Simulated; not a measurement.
# Br4Be2, r2SCAN: a self-consistent calculation at fixed positions

Program: an electronic-structure code (development build), plane waves with its own PAW datasets. The cell is disordered. It was generated, and needn't be a real material.

## Input

Lengths are in Å, energies in eV and positions fractional. Keys for the starting density, mixing and convergence are left out.

```yaml
crystal:
  lattice:
    - [5.959798, 0.184738, -0.532142]
    - [-0.443988, 5.317124, 0.059104]
    - [0.956336, 0.613247, 5.64726]
  atoms:
    - { symbol: Br, position: [0.796656, 0.405806, 0.018776] }
    - { symbol: Br, position: [0.480422, 0.314232, 0.592867] }
    - { symbol: Br, position: [0.015449, 0.588897, 0.483997] }
    - { symbol: Br, position: [0.542375, 0.854685, 0.260568] }
    - { symbol: Be, position: [0.199997, 0.866881, 0.881264] }
    - { symbol: Be, position: [0.284856, 0.321757, 0.111099] }
kpoints:
  mp_grid: { grid: [3, 4, 3], shift: [0.5, 0.0, 0.0] }
magnetization:
  spin_polarized: false
scf:
  occupations: { method: fermi_dirac }
  lower_state_search: "off"
hamiltonian:
  pseudopotentials: { kind: paw }
  xc: r2scan
total_charge: -2
basis:
  ecutwfc: 500
```

## Result

- Free energy: -11349.7329 eV per cell, -1891.6221 eV per atom (its zero depends on the PAW datasets)
- Energy extrapolated to zero smearing: -11349.6761 eV per cell
- Valence electrons: 34
- k-points at the start of the run: 19
- Spin: not polarised

Electrons near each atom are the smooth valence density's integral over a sphere (radii in Å: Br 1.40, Be 1.31). The spheres may overlap, only waves up to 11 Å⁻¹ are summed, and the values aren't ionic charges.

| Atom | Electrons |
|---|---|
| Br 1 | 6.12 |
| Br 2 | 6.11 |
| Br 3 | 6.12 |
| Br 4 | 6.13 |
| Be 5 | 1.06 |
| Be 6 | 1.00 |

Long-wave Fourier components of the smooth valence density, as its integral over the cell times exp(-iG·r), in electrons:

| h k l | d, Å | Re | Im |
|---|---|---|---|
| 1 0 0 | 5.955 | -3.67 | 3.25 |
| 0 0 1 | 5.708 | -3.17 | -3.68 |
| 0 1 0 | 5.297 | -7.53 | -0.99 |
| 1 0 1 | 4.313 | 3.01 | 5.63 |
| 0 1 1 | 4.110 | 6.58 | -4.15 |
| 1 -1 0 | 4.086 | -6.60 | -5.04 |
| 1 0 -1 | 3.951 | -1.02 | 2.30 |
| 1 1 0 | 3.841 | -4.19 | 0.17 |
| 0 1 -1 | 3.689 | -3.16 | 0.61 |
| 1 1 1 | 3.406 | -0.67 | -4.27 |
| 1 -1 -1 | 3.359 | -5.57 | -1.14 |
| 1 -1 1 | 3.286 | 3.95 | 3.84 |
| 1 1 -1 | 3.005 | 5.86 | -9.94 |
| 2 0 0 | 2.978 | 4.95 | 0.21 |

This state isn't known to be the ground state.
